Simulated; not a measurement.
# Mn10, PBE: a self-consistent calculation at fixed positions

Program: an electronic-structure code (development build), plane waves with its own PAW datasets. The cell is a slab in vacuum. It was generated, and needn't be a real material.

## Input

Lengths are in Å, energies in eV and positions fractional. Keys for the starting density, mixing and convergence are left out.

```yaml
crystal:
  lattice:
    - [2.733326, 0.0, 0.0]
    - [-0.922654, -2.581906, 0.0]
    - [0.0, 0.0, 32.358003]
  atoms:
    - { symbol: Mn, position: [0.261741, 0.761626, 0.03444] }
    - { symbol: Mn, position: [0.780712, 0.242646, 0.099858] }
    - { symbol: Mn, position: [0.243501, 0.70781, 0.171197] }
    - { symbol: Mn, position: [0.77068, 0.279032, 0.242434] }
    - { symbol: Mn, position: [0.208954, 0.735721, 0.310029] }
    - { symbol: Mn, position: [0.742456, 0.244498, 0.375131] }
    - { symbol: Mn, position: [0.213103, 0.770927, 0.449631] }
    - { symbol: Mn, position: [0.732994, 0.255121, 0.516538] }
    - { symbol: Mn, position: [0.276319, 0.746141, 0.586773] }
    - { symbol: Mn, position: [0.750875, 0.285073, 0.653769] }
kpoints:
  mp_grid: { grid: [7, 7, 1], shift: [0.0, 0.0, 0.0] }
magnetization:
  spin_polarized: false
scf:
  occupations: { method: fermi_dirac }
  lower_state_search: "off"
hamiltonian:
  pseudopotentials: { kind: paw }
  xc: pbe
basis:
  ecutwfc: 420
```

## Result

- Free energy: -38975.2413 eV per cell, -3897.5241 eV per atom (its zero depends on the PAW datasets)
- Energy extrapolated to zero smearing: -38974.6350 eV per cell
- Valence electrons: 150
- k-points at the start of the run: 25
- Spin: not polarised

Electrons near each atom are the smooth valence density's integral over a sphere (radii in Å: Mn 1.40). The spheres may overlap, only waves up to 11 Å⁻¹ are summed, and the values aren't ionic charges.

| Atom | Electrons |
|---|---|
| Mn 1 | 14.13 |
| Mn 2 | 14.23 |
| Mn 3 | 14.16 |
| Mn 4 | 14.21 |
| Mn 5 | 14.30 |
| Mn 6 | 14.21 |
| Mn 7 | 14.18 |
| Mn 8 | 14.23 |
| Mn 9 | 14.22 |
| Mn 10 | 14.11 |

Long-wave Fourier components of the smooth valence density, as its integral over the cell times exp(-iG·r), in electrons:

| h k l | d, Å | Re | Im |
|---|---|---|---|
| 0 0 1 | 32.358 | -31.9 | -47.6 |
| 0 0 2 | 16.179 | 12.4 | -30.3 |
| 0 0 3 | 10.786 | 6.70 | -0.47 |
| 0 0 4 | 8.089 | -8.80 | -12.0 |
| 0 0 5 | 6.472 | 0.30 | -15.8 |
| 0 0 6 | 5.393 | 6.50 | -1.31 |
| 0 0 7 | 4.623 | -9.49 | -6.59 |
| 0 0 8 | 4.045 | 0.38 | -8.94 |
| 0 0 9 | 3.595 | 3.72 | -5.93 |
| 0 0 10 | 3.236 | -7.35 | 2.03 |
| 0 0 11 | 2.942 | 1.21 | -9.76 |
| 0 0 12 | 2.696 | 10.7 | -12.0 |
| 0 1 0 | 2.582 | -4.91 | -0.07 |
| 1 0 0 | 2.574 | 4.32 | 0.40 |

This state isn't known to be the ground state.
